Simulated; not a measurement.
# Pb2Ni4O8, PBE: a self-consistent calculation at fixed positions

Program: an electronic-structure code (development build), plane waves with its own PAW datasets. The cell is a known structure type with other elements put in, at an estimated volume, with no exact symmetry. It was generated, and needn't be a real material.

## Input

Lengths are in Å, energies in eV and positions fractional. Keys for the starting density, mixing and convergence are left out.

```yaml
crystal:
  lattice:
    - [2.68778019, 0.0, 4.29538324]
    - [0.0, 8.06684888, 0.0]
    - [-2.37998902, 0.0, 4.29538324]
  atoms:
    - { symbol: Pb, position: [0.0599, 0.25, 0.9703] }
    - { symbol: Pb, position: [0.947, 0.7501, 0.027] }
    - { symbol: Ni, position: [0.3488, 0.0535, 0.3639] }
    - { symbol: Ni, position: [0.6585, 0.9486, 0.7095] }
    - { symbol: Ni, position: [0.6576, 0.5523, 0.7098] }
    - { symbol: Ni, position: [0.3478, 0.4476, 0.364] }
    - { symbol: O, position: [0.3684, 0.0607, 0.0031] }
    - { symbol: O, position: [0.3668, 0.4426, 0.9999] }
    - { symbol: O, position: [0.0042, 0.9985, 0.6711] }
    - { symbol: O, position: [0.001, 0.5028, 0.6714] }
    - { symbol: O, position: [0.6349, 0.8408, 0.3663] }
    - { symbol: O, position: [0.6399, 0.5608, 0.3643] }
    - { symbol: O, position: [0.6242, 0.7523, 0.8641] }
    - { symbol: O, position: [0.3868, 0.2494, 0.4838] }
kpoints:
  mp_grid: { grid: [4, 3, 4], shift: [0.0, 0.5, 0.0] }
magnetization:
  spin_polarized: true
scf:
  occupations: { method: fermi_dirac, width: 0.12 }
hamiltonian:
  pseudopotentials: { kind: paw }
  xc: pbe
basis:
  ecutwfc: 420
```

## Result

- Free energy: -51696.4126 eV per cell, -3692.6009 eV per atom (its zero depends on the PAW datasets)
- Energy extrapolated to zero smearing: -51696.2099 eV per cell
- Valence electrons: 148
- k-points at the start of the run: 26
- Spin: collinear
- Total spin moment of the cell: about 0.1 μB

Electrons near each atom are the smooth valence density's integral over a sphere (radii in Å: Pb 1.40, Ni 1.38, O 0.95). The spheres may overlap, only waves up to 11 Å⁻¹ are summed, and the values aren't ionic charges. The spin moments are the program's own, from other spheres that don't overlap.

| Atom | Electrons | Spin moment, μB |
|---|---|---|
| Pb 1 | 12.05 | 0.00 |
| Pb 2 | 12.56 | 0.00 |
| Ni 3 | 19.11 | -0.75 |
| Ni 4 | 19.30 | 0.84 |
| Ni 5 | 19.72 | -0.81 |
| Ni 6 | 19.61 | 0.76 |
| O 7 | 5.80 | 0.00 |
| O 8 | 5.80 | -0.01 |
| O 9 | 5.77 | 0.02 |
| O 10 | 5.76 | -0.02 |
| O 11 | 5.79 | 0.05 |
| O 12 | 5.78 | 0.00 |
| O 13 | 5.80 | 0.00 |
| O 14 | 5.81 | 0.00 |

Long-wave Fourier components of the smooth valence density, as its integral over the cell times exp(-iG·r), in electrons:

| h k l | d, Å | Re | Im |
|---|---|---|---|
| 0 1 0 | 8.067 | -2.17 | 2.82 |
| 1 0 0 | 4.433 | -27.1 | 0.55 |
| 0 0 1 | 4.296 | -11.5 | 11.4 |
| 1 0 1 | 4.295 | -11.3 | 11.8 |
| 0 2 0 | 4.033 | 37.5 | 0.71 |
| 1 1 0 | 3.885 | -35.3 | -2.02 |
| 1 -1 0 | 3.885 | 37.4 | -0.77 |
| 0 1 1 | 3.792 | -12.0 | 5.96 |
| 0 1 -1 | 3.792 | 14.3 | 3.07 |
| 1 1 1 | 3.791 | 12.5 | -3.61 |
| 1 -1 1 | 3.791 | -16.4 | 4.24 |
| 1 2 0 | 2.983 | -28.5 | -3.67 |
| 1 -2 0 | 2.983 | -26.5 | -2.55 |
| 0 2 1 | 2.941 | -29.9 | 7.71 |

This state isn't known to be the ground state.
